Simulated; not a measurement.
# Tm4As8Cu4, r2SCAN: a self-consistent calculation at fixed positions

Program: an electronic-structure code (development build), plane waves with its own PAW datasets. The cell is a slab in vacuum. It was generated, and needn't be a real material.

## Input

Lengths are in Å, energies in eV and positions fractional. Keys for the starting density, mixing and convergence are left out.

```yaml
crystal:
  lattice:
    - [3.775337, 0.0, 0.0]
    - [-0.099189, -9.626223, 0.0]
    - [0.0, 0.0, 22.83955173]
  atoms:
    - { symbol: Tm, position: [0.218332, 0.233112, 0.37763169] }
    - { symbol: Tm, position: [0.24716, 0.215419, 0.5322987] }
    - { symbol: Tm, position: [0.777325, 0.761506, 0.46112344] }
    - { symbol: Tm, position: [0.769972, 0.735062, 0.62342757] }
    - { symbol: As, position: [0.761982, 0.999834, 0.37440112] }
    - { symbol: As, position: [0.777366, 0.978348, 0.54249591] }
    - { symbol: As, position: [0.21099, 0.983684, 0.45516999] }
    - { symbol: As, position: [0.274046, 0.972191, 0.62391595] }
    - { symbol: As, position: [0.785739, 0.341246, 0.46511892] }
    - { symbol: As, position: [0.717529, 0.325282, 0.62337628] }
    - { symbol: As, position: [0.261001, 0.676021, 0.37216142] }
    - { symbol: As, position: [0.268443, 0.650538, 0.54169904] }
    - { symbol: Cu, position: [0.738244, 0.493046, 0.37687869] }
    - { symbol: Cu, position: [0.765636, 0.49402, 0.54332474] }
    - { symbol: Cu, position: [0.26604, 0.504387, 0.4554599] }
    - { symbol: Cu, position: [0.286286, 0.489576, 0.62783858] }
kpoints:
  mp_grid: { grid: [5, 2, 1], shift: [0.0, 0.5, 0.0] }
magnetization:
  spin_polarized: false
scf:
  occupations: { method: fermi_dirac }
  lower_state_search: standard
hamiltonian:
  pseudopotentials: { kind: paw }
  xc: r2scan
efield:
  axis: 3
  dipole_correction: true
basis:
  ecutwfc: 500
```

## Result

- Free energy: -117135.3467 eV per cell, -7320.9592 eV per atom (its zero depends on the PAW datasets)
- Energy extrapolated to zero smearing: -117134.7278 eV per cell
- Valence electrons: 288
- k-points at the start of the run: 5
- Spin: not polarised

Electrons near each atom are the smooth valence density's integral over a sphere (radii in Å: Tm 1.40, As 1.40, Cu 1.40). The spheres may overlap, only waves up to 11 Å⁻¹ are summed, and the values aren't ionic charges.

| Atom | Electrons |
|---|---|
| Tm 1 | 20.91 |
| Tm 2 | 20.99 |
| Tm 3 | 21.06 |
| Tm 4 | 20.95 |
| As 5 | 14.03 |
| As 6 | 14.19 |
| As 7 | 14.25 |
| As 8 | 13.96 |
| As 9 | 14.51 |
| As 10 | 14.07 |
| As 11 | 13.99 |
| As 12 | 14.45 |
| Cu 13 | 18.52 |
| Cu 14 | 18.99 |
| Cu 15 | 18.88 |
| Cu 16 | 18.60 |

Long-wave Fourier components of the smooth valence density, as the integral over the cell of the density times exp(-iG·r), in electrons:

| h k l | d, Å | Re | Im |
|---|---|---|---|
| 0 0 1 | 22.840 | -240 | -0.55 |
| 0 0 2 | 11.420 | 123 | 1.15 |
| 0 1 0 | 9.626 | -39.4 | 3.86 |
| 0 1 1 | 8.870 | 23.2 | -6.44 |
| 0 1 -1 | 8.870 | 41.3 | 0.68 |
| 0 0 3 | 7.613 | -3.44 | -1.71 |
| 0 1 2 | 7.360 | -3.82 | 5.01 |
| 0 1 -2 | 7.360 | -26.4 | -3.84 |
| 0 1 3 | 5.971 | -6.48 | -0.20 |
| 0 1 -3 | 5.971 | 1.40 | 3.60 |
| 0 0 4 | 5.710 | -60.2 | 1.98 |
| 0 1 4 | 4.911 | 1.43 | -5.31 |
| 0 1 -4 | 4.911 | 21.9 | -0.81 |
| 0 2 0 | 4.813 | 17.9 | 0.94 |

This state isn't known to be the ground state. Spin polarisation was switched off, and a magnetic state may lie much lower.
